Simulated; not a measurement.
# Ni4W, r2SCAN: a self-consistent calculation at fixed positions

Program: an electronic-structure code (development build), plane waves with its own PAW datasets. The cell is strained, with displaced atoms. It was generated, and needn't be a real material.

## Input

Lengths are in Å, energies in eV and positions fractional. Keys for the starting density, mixing and convergence are left out.

```yaml
crystal:
  lattice:
    - [-0.009116, -0.008857, 3.560272]
    - [2.867756, -2.907086, 1.779927]
    - [2.861966, 2.892181, -1.794629]
  atoms:
    - { symbol: Ni, position: [0.406824, 0.79584, 0.645601] }
    - { symbol: Ni, position: [0.244026, 0.376693, 0.813552] }
    - { symbol: Ni, position: [0.578363, 0.196229, 0.402721] }
    - { symbol: Ni, position: [0.788606, 0.615701, 0.197549] }
    - { symbol: W, position: [0.966009, 0.954535, 0.954318] }
kpoints:
  mp_grid: { grid: [6, 5, 5], shift: [0.0, 0.5, 0.5] }
magnetization:
  spin_polarized: false
scf:
  occupations: { method: fermi_dirac, width: 0.0137 }
  lower_state_search: "off"
hamiltonian:
  pseudopotentials: { kind: paw }
  xc: r2scan
basis:
  ecutwfc: 500
```

## Result

- Free energy: -33777.7143 eV per cell, -6755.5429 eV per atom (its zero depends on the PAW datasets)
- Energy extrapolated to zero smearing: -33777.7130 eV per cell
- Valence electrons: 86
- k-points at the start of the run: 76
- Spin: not polarised

Electrons near each atom are the smooth valence density's integral over a sphere (radii in Å: Ni 1.38, W 1.40). The spheres may overlap, only waves up to 11 Å⁻¹ are summed, and the values aren't ionic charges.

| Atom | Electrons |
|---|---|
| Ni 1 | 18.40 |
| Ni 2 | 18.18 |
| Ni 3 | 17.96 |
| Ni 4 | 18.05 |
| W 5 | 12.81 |

Long-wave Fourier components of the smooth valence density, as the integral over the cell of the density times exp(-iG·r), in electrons:

| h k l | d, Å | Re | Im |
|---|---|---|---|
| 0 1 0 | 4.083 | -3.70 | 2.42 |
| 0 0 1 | 4.062 | -1.72 | 5.71 |
| 1 1 -1 | 3.039 | -6.63 | -3.91 |
| 1 0 -1 | 3.031 | -9.46 | 2.51 |
| 1 0 0 | 3.026 | -12.5 | 0.10 |
| 1 1 0 | 3.017 | -8.68 | 5.68 |
| 0 1 -1 | 2.895 | -5.60 | 0.66 |
| 0 1 1 | 2.865 | -7.47 | 6.69 |
| 1 2 -1 | 2.096 | -3.53 | -2.35 |
| 1 1 -2 | 2.095 | 45.8 | 7.31 |
| 1 -1 0 | 2.092 | 0.25 | -2.20 |
| 1 -1 -1 | 2.088 | 46.1 | 0.33 |
| 1 0 -2 | 2.087 | -2.94 | 2.62 |
| 1 2 0 | 2.083 | 45.9 | 3.83 |

This state isn't known to be the ground state. Spin polarisation was switched off, and a magnetic state may lie much lower.
